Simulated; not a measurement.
# Mg4Sc2, a composed functional: a self-consistent calculation at fixed positions

Program: an electronic-structure code (development build), plane waves with its own PAW datasets. The cell is a known structure type with other elements put in, at an estimated volume. It was generated, and needn't be a real material.

## Input

Lengths are in Å, energies in eV and positions fractional. Keys for the starting density, mixing and convergence are left out.

```yaml
crystal:
  lattice:
    - [-2.042197, 3.262582, 3.903852]
    - [4.084394, 0.0, 0.0]
    - [2.042197, 3.262582, -3.903852]
  atoms:
    - { symbol: Mg, position: [0.202, 0.159, 0.884] }
    - { symbol: Mg, position: [0.616, 0.159, 0.298] }
    - { symbol: Mg, position: [0.798, 0.841, 0.116] }
    - { symbol: Mg, position: [0.384, 0.841, 0.702] }
    - { symbol: Sc, position: [0.807, 0.557, 0.693] }
    - { symbol: Sc, position: [0.193, 0.443, 0.307] }
kpoints:
  mp_grid: { grid: [4, 5, 4], shift: [0.0, 0.0, 0.0] }
magnetization:
  spin_polarized: false
scf:
  occupations: { method: fermi_dirac }
  lower_state_search: "off"
hamiltonian:
  pseudopotentials: { kind: paw }
  xc: { exchange: r2scan, correlation: pbesol }
basis:
  ecutwfc: 500
```

## Result

- Free energy: -11997.9307 eV per cell, -1999.6551 eV per atom (its zero depends on the PAW datasets)
- Energy extrapolated to zero smearing: -11997.8491 eV per cell
- Valence electrons: 62
- k-points at the start of the run: 27
- Spin: not polarised

Electrons near each atom are the smooth valence density's integral over a sphere (radii in Å: Mg 1.40, Sc 1.40). The spheres may overlap, only waves up to 11 Å⁻¹ are summed, and the values aren't ionic charges.

| Atom | Electrons |
|---|---|
| Mg 1 | 9.38 |
| Mg 2 | 9.38 |
| Mg 3 | 9.38 |
| Mg 4 | 9.38 |
| Sc 5 | 9.57 |
| Sc 6 | 9.57 |

Long-wave Fourier components of the smooth valence density, as its integral over the cell times exp(-iG·r), in electrons:

| h k l | d, Å | Re | Im |
|---|---|---|---|
| 0 0 1 | 5.007 | 1.55 | 0.00 |
| 1 0 0 | 5.007 | -1.55 | 0.00 |
| 1 0 -1 | 3.904 | -1.57 | 0.00 |
| 0 1 0 | 3.619 | 3.03 | 0.00 |
| 1 -1 -1 | 3.619 | 3.04 | 0.00 |
| 1 0 1 | 3.263 | 12.0 | 0.00 |
| 0 1 -1 | 2.590 | 13.5 | 0.00 |
| 1 1 0 | 2.590 | -13.5 | 0.00 |
| 1 -1 -2 | 2.590 | 13.5 | 0.00 |
| 2 -1 -1 | 2.590 | -13.5 | 0.00 |
| 0 0 2 | 2.503 | -17.1 | 0.00 |
| 2 0 0 | 2.503 | -17.1 | 0.00 |
| 0 1 2 | 2.423 | 21.3 | 0.00 |
| 1 1 1 | 2.423 | 21.3 | 0.00 |

This state isn't known to be the ground state.
